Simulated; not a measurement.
# As4BrO6K, PBE: a self-consistent calculation at fixed positions

Program: an electronic-structure code (development build), plane waves with its own PAW datasets. The cell is strained, with displaced atoms. It was generated, and needn't be a real material.

## Input

Lengths are in Å, energies in eV and positions fractional. Keys for the starting density, mixing and convergence are left out.

```yaml
crystal:
  lattice:
    - [2.707366, 4.663159, -0.046342]
    - [-2.600901, 4.601691, 0.044175]
    - [-0.15436, -0.002134, 9.247764]
  atoms:
    - { symbol: As, position: [0.366991, 0.308825, 0.217319] }
    - { symbol: As, position: [0.667838, 0.688204, 0.210764] }
    - { symbol: As, position: [0.366758, 0.31393, 0.789859] }
    - { symbol: As, position: [0.721961, 0.637533, 0.764317] }
    - { symbol: Br, position: [0.995606, 0.99792, 0.00656] }
    - { symbol: O, position: [0.487563, 0.510643, 0.324178] }
    - { symbol: O, position: [0.505404, 0.965238, 0.314539] }
    - { symbol: O, position: [0.957494, 0.507306, 0.320487] }
    - { symbol: O, position: [0.017803, 0.46782, 0.698992] }
    - { symbol: O, position: [0.505972, 0.011432, 0.695162] }
    - { symbol: O, position: [0.470583, 0.502274, 0.685636] }
    - { symbol: K, position: [0.967521, 0.048443, 0.509252] }
kpoints:
  mp_grid: { grid: [4, 4, 2], shift: [0.0, 0.0, 0.0] }
magnetization:
  spin_polarized: false
scf:
  occupations: { method: fermi_dirac }
  lower_state_search: "off"
hamiltonian:
  pseudopotentials: { kind: paw }
  xc: pbe
basis:
  ecutwfc: 420
```

## Result

- Free energy: -27146.7910 eV per cell, -2262.2326 eV per atom (its zero depends on the PAW datasets)
- Energy extrapolated to zero smearing: -27146.7910 eV per cell
- Valence electrons: 112
- k-points at the start of the run: 20
- Spin: not polarised

Electrons near each atom are the smooth valence density's integral over a sphere (radii in Å: As 1.40, Br 1.40, O 0.95, K 1.40). The spheres may overlap, only waves up to 11 Å⁻¹ are summed, and the values aren't ionic charges.

| Atom | Electrons |
|---|---|
| As 1 | 14.58 |
| As 2 | 15.85 |
| As 3 | 15.90 |
| As 4 | 15.84 |
| Br 5 | 6.03 |
| O 6 | 5.70 |
| O 7 | 5.96 |
| O 8 | 5.77 |
| O 9 | 6.10 |
| O 10 | 5.92 |
| O 11 | 5.84 |
| K 12 | 7.79 |

Long-wave Fourier components of the smooth valence density, as its integral over the cell times exp(-iG·r), in electrons:

| h k l | d, Å | Re | Im |
|---|---|---|---|
| 0 0 1 | 9.244 | -4.11 | 0.94 |
| 1 0 0 | 4.650 | -23.9 | 5.79 |
| 1 1 0 | 4.631 | -24.7 | 1.31 |
| 0 0 2 | 4.622 | -54.8 | -1.78 |
| 0 1 0 | 4.558 | -21.2 | -3.52 |
| 1 0 -1 | 4.204 | -3.15 | -5.35 |
| 1 1 1 | 4.141 | -6.18 | 2.65 |
| 1 1 -1 | 4.141 | -0.80 | 3.13 |
| 0 1 1 | 4.136 | 3.41 | -3.11 |
| 1 0 1 | 4.106 | -2.03 | 2.38 |
| 0 1 -1 | 4.042 | -5.28 | 3.64 |
| 1 0 -2 | 3.328 | 32.4 | -3.40 |
| 0 1 2 | 3.294 | 33.3 | -2.39 |
| 1 1 2 | 3.272 | 35.0 | -1.41 |

This state isn't known to be the ground state.
